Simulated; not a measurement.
# CeH3, r2SCAN: a self-consistent calculation at fixed positions

Program: an electronic-structure code (development build), plane waves with its own PAW datasets. The system is an isolated atom, molecule or cluster in a periodic box.

## Input

Lengths are in Å, energies in eV and positions fractional. Keys for the starting density, mixing and convergence are left out.

```yaml
crystal:
  lattice:
    - [12.300222, 0.0, 0.0]
    - [0.0, 11.110994, 0.0]
    - [0.0, 0.0, 11.298227]
  atoms:
    - { symbol: Ce, position: [0.491594301, 0.4316185, 0.512791877], spin: 1 }
    - { symbol: H, position: [0.635299124, 0.454198826, 0.400886711] }
    - { symbol: H, position: [0.364700876, 0.403735393, 0.397044741] }
    - { symbol: H, position: [0.461714983, 0.596264607, 0.602955259] }
kpoints:
  mp_grid: { grid: [1, 1, 1], shift: [0.0, 0.0, 0.0] }
magnetization:
  spin_polarized: true
scf:
  occupations: { method: fermi_dirac }
hamiltonian:
  pseudopotentials: { kind: paw }
  xc: r2scan
basis:
  ecutwfc: 500
```

## Result

- Free energy: -6635.0955 eV per cell, -1658.7739 eV per atom (its zero depends on the PAW datasets)
- Energy extrapolated to zero smearing: -6635.0910 eV per cell
- Valence electrons: 15
- k-points at the start of the run: 1
- Spin: collinear
- Total spin moment of the cell: about 1.0 μB

Electrons near each atom are the smooth valence density's integral over a sphere (radii in Å: Ce 1.40, H 0.66). The spheres may overlap, only waves up to 11 Å⁻¹ are summed, and the values aren't ionic charges. The spin moments are the program's own, from other spheres that don't overlap.

| Atom | Electrons | Spin moment, μB |
|---|---|---|
| Ce 1 | 9.31 | 0.93 |
| H 2 | 0.63 | -0.01 |
| H 3 | 0.66 | 0.00 |
| H 4 | 0.65 | -0.01 |

Long-wave Fourier components of the smooth valence density, as its integral over the cell times exp(-iG·r), in electrons:

| h k l | d, Å | Re | Im |
|---|---|---|---|
| 1 0 0 | 12.300 | -13.3 | -0.85 |
| 0 0 1 | 11.298 | -13.3 | -0.03 |
| 0 1 0 | 11.111 | -12.7 | -4.53 |
| 1 0 1 | 8.321 | 12.1 | 0.24 |
| 1 0 -1 | 8.321 | 11.7 | 1.21 |
| 1 1 0 | 8.245 | 11.0 | 4.50 |
| 1 -1 0 | 8.245 | 11.6 | -3.37 |
| 0 1 1 | 7.922 | 10.4 | 4.24 |
| 0 1 -1 | 7.922 | 12.2 | 4.18 |
| 1 1 1 | 6.660 | -9.50 | -3.55 |
| 1 1 -1 | 6.660 | -10.2 | -4.87 |
| 1 -1 1 | 6.660 | -11.3 | 3.36 |
| 1 -1 -1 | 6.660 | -9.54 | 3.08 |
| 2 0 0 | 6.150 | 9.38 | 1.47 |

This state isn't known to be the ground state.
